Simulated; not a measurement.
# Pb2V4Gd4, r2SCAN +U: a self-consistent calculation at fixed positions

Program: an electronic-structure code (development build), plane waves with its own PAW datasets. The cell is a known structure type with other elements put in, at an estimated volume. It was generated, and needn't be a real material.

## Input

Lengths are in Å, energies in eV and positions fractional. Keys for the starting density, mixing and convergence are left out.

```yaml
crystal:
  lattice:
    - [7.64468133, 0.0, 0.0]
    - [0.0, 7.64468133, 0.0]
    - [0.0, 0.0, 3.65462266]
  atoms:
    - { symbol: Pb, position: [0.0, 0.0, 0.0] }
    - { symbol: Pb, position: [0.5, 0.5, 0.0] }
    - { symbol: V, position: [0.3762, 0.8762, 0.0] }
    - { symbol: V, position: [0.1238, 0.3762, 0.0] }
    - { symbol: V, position: [0.6238, 0.1238, 0.0] }
    - { symbol: V, position: [0.8762, 0.6238, 0.0] }
    - { symbol: Gd, position: [0.1746, 0.6746, 0.5] }
    - { symbol: Gd, position: [0.3254, 0.1746, 0.5] }
    - { symbol: Gd, position: [0.8254, 0.3254, 0.5] }
    - { symbol: Gd, position: [0.6746, 0.8254, 0.5] }
kpoints:
  mp_grid: { grid: [3, 3, 5], shift: [0.5, 0.5, 0.5] }
magnetization:
  spin_polarized: false
scf:
  occupations: { method: fermi_dirac }
hamiltonian:
  pseudopotentials: { kind: paw }
  xc: r2scan
  hubbard:
    projectors: all-electron-ortho-atomic
    sites:
      - { species: Gd, l: f, u_eff: 2.41 }
      - { species: V, l: d, u_eff: 3.71 }
basis:
  ecutwfc: 500
```

## Result

- Free energy: -72842.1994 eV per cell, -7284.2199 eV per atom (its zero depends on the PAW datasets)
- Energy extrapolated to zero smearing: -72842.0648 eV per cell
- Valence electrons: 152
- k-points at the start of the run: 23 (the crystal's symmetry wasn't imposed)
- Spin: not polarised

Electrons near each atom are the smooth valence density's integral over a sphere (radii in Å: Pb 1.40, V 1.40, Gd 1.40). The spheres may overlap, only waves up to 11 Å⁻¹ are summed, and the values aren't ionic charges.

| Atom | Electrons |
|---|---|
| Pb 1 | 12.24 |
| Pb 2 | 12.24 |
| V 3 | 12.13 |
| V 4 | 12.13 |
| V 5 | 12.12 |
| V 6 | 12.12 |
| Gd 7 | 16.11 |
| Gd 8 | 16.11 |
| Gd 9 | 16.12 |
| Gd 10 | 16.12 |

Eigenvalues of the Hubbard occupation matrices (for one spin):

- V 3 3d: 0.09 0.12 0.15 0.72 0.84
- V 4 3d: 0.09 0.12 0.15 0.72 0.84
- V 5 3d: 0.07 0.14 0.19 0.70 0.81
- V 6 3d: 0.07 0.14 0.19 0.70 0.81
- Gd 7 4f: 0.00 0.01 0.01 0.95 0.95 0.96 0.97
- Gd 8 4f: 0.00 0.01 0.01 0.95 0.95 0.96 0.97
- Gd 9 4f: 0.00 0.00 0.01 0.94 0.95 0.95 0.97
- Gd 10 4f: 0.00 0.00 0.01 0.94 0.95 0.95 0.97

Long-wave Fourier components of the smooth valence density, as its integral over the cell times exp(-iG·r), in electrons:

| h k l | d, Å | Re | Im |
|---|---|---|---|
| 1 0 0 | 7.645 | 0.00 | 0.03 |
| 1 1 0 | 5.406 | -12.5 | -0.02 |
| 1 -1 0 | 5.406 | -12.5 | 0.02 |
| 0 2 0 | 3.822 | -9.96 | 0.14 |
| 2 0 0 | 3.822 | -9.97 | 0.00 |
| 0 0 1 | 3.655 | 6.73 | 0.01 |
| 1 2 0 | 3.419 | -8.43 | -0.01 |
| 1 -2 0 | 3.419 | 8.43 | -0.01 |
| 2 1 0 | 3.419 | 8.31 | -0.01 |
| 2 -1 0 | 3.419 | -8.31 | -0.02 |
| 1 0 1 | 3.297 | 0.00 | -0.04 |
| 1 0 -1 | 3.297 | 0.00 | -0.04 |
| 1 1 1 | 3.028 | 7.09 | 0.00 |
| 1 1 -1 | 3.028 | 7.10 | 0.02 |

This state isn't known to be the ground state.
